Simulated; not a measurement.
# Mn4C4O12, PBE +U: a self-consistent calculation at fixed positions

Program: an electronic-structure code (development build), plane waves with its own PAW datasets. The cell is a known structure type with other elements put in, at an estimated volume. It was generated, and needn't be a real material.

## Input

Lengths are in Å, energies in eV and positions fractional. Keys for the starting density, mixing and convergence are left out.

```yaml
crystal:
  lattice:
    - [9.27372273, 0.0, 0.0]
    - [-2.31843019, 4.01564087, 0.0]
    - [0.0, -2.67709028, 4.83614399]
  atoms:
    - { symbol: Mn, position: [0.0, 0.0, 0.0] }
    - { symbol: Mn, position: [0.5, 0.0, 0.0] }
    - { symbol: Mn, position: [0.25, 0.0, 0.5] }
    - { symbol: Mn, position: [0.75, 0.0, 0.5] }
    - { symbol: C, position: [0.125, 0.5, 0.75] }
    - { symbol: C, position: [0.625, 0.5, 0.75] }
    - { symbol: C, position: [0.375, 0.5, 0.25] }
    - { symbol: C, position: [0.875, 0.5, 0.25] }
    - { symbol: O, position: [0.2632, 0.5, 0.75] }
    - { symbol: O, position: [0.7632, 0.5, 0.75] }
    - { symbol: O, position: [0.125, 0.7764, 0.75] }
    - { symbol: O, position: [0.625, 0.7764, 0.75] }
    - { symbol: O, position: [0.4868, 0.2236, 0.75] }
    - { symbol: O, position: [0.9868, 0.2236, 0.75] }
    - { symbol: O, position: [0.2368, 0.5, 0.25] }
    - { symbol: O, position: [0.7368, 0.5, 0.25] }
    - { symbol: O, position: [0.375, 0.2236, 0.25] }
    - { symbol: O, position: [0.875, 0.2236, 0.25] }
    - { symbol: O, position: [0.0132, 0.7764, 0.25] }
    - { symbol: O, position: [0.5132, 0.7764, 0.25] }
kpoints:
  mp_grid: { grid: [3, 5, 4], shift: [0.5, 0.5, 0.5] }
magnetization:
  spin_polarized: true
scf:
  occupations: { method: fermi_dirac, width: 0.02 }
hamiltonian:
  pseudopotentials: { kind: paw }
  xc: pbe
  hubbard:
    projectors: all-electron-ortho-atomic
    sites: [{ species: Mn, l: d, u_eff: 5.56 }]
basis:
  ecutwfc: 420
```

## Result

- Free energy: -23401.7524 eV per cell, -1170.0876 eV per atom (its zero depends on the PAW datasets)
- Energy extrapolated to zero smearing: -23401.7524 eV per cell
- Valence electrons: 148
- k-points at the start of the run: 30 (the crystal's symmetry wasn't imposed)
- Spin: collinear
- Total spin moment of the cell: about 0.0 μB

Electrons near each atom are the smooth valence density's integral over a sphere (radii in Å: Mn 1.40, C 1.06, O 0.95). The spheres may overlap, only waves up to 11 Å⁻¹ are summed, and the values aren't ionic charges. The spin moments are the program's own, from other spheres that don't overlap.

| Atom | Electrons | Spin moment, μB |
|---|---|---|
| Mn 1 | 14.48 | 4.16 |
| Mn 2 | 14.48 | 4.16 |
| Mn 3 | 14.48 | -4.16 |
| Mn 4 | 14.48 | -4.16 |
| C 5 | 6.04 | 0.00 |
| C 6 | 6.04 | 0.00 |
| C 7 | 6.04 | 0.00 |
| C 8 | 6.04 | 0.00 |
| O 9 | 6.05 | 0.00 |
| O 10 | 6.05 | 0.00 |
| O 11 | 6.05 | 0.00 |
| O 12 | 6.05 | 0.00 |
| O 13 | 6.05 | 0.00 |
| O 14 | 6.05 | 0.00 |
| O 15 | 6.05 | 0.00 |
| O 16 | 6.05 | 0.00 |
| O 17 | 6.05 | 0.00 |
| O 18 | 6.05 | 0.00 |
| O 19 | 6.05 | 0.00 |
| O 20 | 6.05 | 0.00 |

Long-wave Fourier components of the smooth valence density, as its integral over the cell times exp(-iG·r), in electrons:

| h k l | d, Å | Re | Im |
|---|---|---|---|
| 0 1 0 | 3.513 | 22.4 | 0.00 |
| 2 0 -1 | 3.513 | 22.4 | 0.00 |
| 2 -1 1 | 3.513 | 22.4 | 0.00 |
| 2 0 1 | 2.692 | 56.8 | 0.00 |
| 2 -1 -1 | 2.692 | 56.8 | 0.00 |
| 0 1 -2 | 2.692 | 56.8 | 0.00 |
| 0 0 2 | 2.418 | -15.9 | 0.00 |
| 2 1 -1 | 2.318 | 21.8 | 0.00 |
| 2 -2 1 | 2.318 | 21.8 | 0.00 |
| 4 -1 0 | 2.318 | 21.8 | 0.00 |
| 2 1 0 | 2.091 | 29.8 | 0.00 |
| 2 -2 0 | 2.091 | -29.8 | 0.00 |
| 4 -1 1 | 2.091 | -29.8 | 0.00 |
| 4 -1 -1 | 2.091 | 29.8 | 0.00 |

This state isn't known to be the ground state.
